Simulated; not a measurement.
# Am2O4, r2SCAN: a self-consistent calculation at fixed positions

Program: an electronic-structure code (development build), plane waves with its own PAW datasets. The cell is a known structure type with other elements put in, at an estimated volume. It was generated, and needn't be a real material.

## Input

Lengths are in Å, energies in eV and positions fractional. Keys for the starting density, mixing and convergence are left out.

```yaml
crystal:
  lattice:
    - [2.69624746, 2.69624746, 0.0]
    - [-2.69624746, 2.69624746, 0.0]
    - [0.0, 0.0, 5.39249492]
  atoms:
    - { symbol: Am, position: [0.0, 0.0, 0.0], spin: 5.0 }
    - { symbol: Am, position: [0.5, 0.5, 0.5], spin: 5.0 }
    - { symbol: O, position: [0.5, 0.0, 0.25] }
    - { symbol: O, position: [0.0, 0.5, 0.75] }
    - { symbol: O, position: [0.5, 0.0, 0.75] }
    - { symbol: O, position: [0.0, 0.5, 0.25] }
kpoints:
  mp_grid: { grid: [5, 5, 4], shift: [0.0, 0.0, 0.5] }
magnetization:
  spin_polarized: true
scf:
  occupations: { method: fermi_dirac, width: 0.0245 }
hamiltonian:
  pseudopotentials: { kind: paw }
  xc: r2scan
basis:
  ecutwfc: 500
```

## Result

- Free energy: -33524.6036 eV per cell, -5587.4339 eV per atom (its zero depends on the PAW datasets)
- Energy extrapolated to zero smearing: -33524.5974 eV per cell
- Valence electrons: 58
- k-points at the start of the run: 12
- Spin: collinear
- Total spin moment of the cell: about 10.0 μB

Electrons near each atom are the smooth valence density's integral over a sphere (radii in Å: Am 1.40, O 0.95). The spheres may overlap, only waves up to 11 Å⁻¹ are summed, and the values aren't ionic charges. The spin moments are the program's own, from other spheres that don't overlap.

| Atom | Electrons | Spin moment, μB |
|---|---|---|
| Am 1 | 14.37 | 4.88 |
| Am 2 | 14.37 | 4.88 |
| O 3 | 5.73 | -0.19 |
| O 4 | 5.73 | -0.19 |
| O 5 | 5.73 | -0.19 |
| O 6 | 5.73 | -0.19 |

Long-wave Fourier components of the smooth valence density, as the integral over the cell of the density times exp(-iG·r), in electrons:

| h k l | d, Å | Re | Im |
|---|---|---|---|
| 0 1 1 | 3.113 | 17.8 | 0.00 |
| 0 1 -1 | 3.113 | 17.8 | 0.00 |
| 1 0 1 | 3.113 | 17.8 | 0.00 |
| 1 0 -1 | 3.113 | 17.8 | 0.00 |
| 0 0 2 | 2.696 | -1.87 | 0.00 |
| 1 1 0 | 2.696 | -1.86 | 0.00 |
| 1 -1 0 | 2.696 | -1.86 | 0.00 |
| 0 2 0 | 1.907 | 19.5 | 0.00 |
| 1 1 2 | 1.907 | 19.5 | 0.00 |
| 1 1 -2 | 1.907 | 19.5 | 0.00 |
| 1 -1 2 | 1.907 | 19.5 | 0.00 |
| 1 -1 -2 | 1.907 | 19.5 | 0.00 |
| 2 0 0 | 1.907 | 19.5 | 0.00 |
| 0 1 3 | 1.626 | 5.35 | 0.00 |

This state isn't known to be the ground state. An open f shell has many self-consistent states, and a run often ends in a higher one.
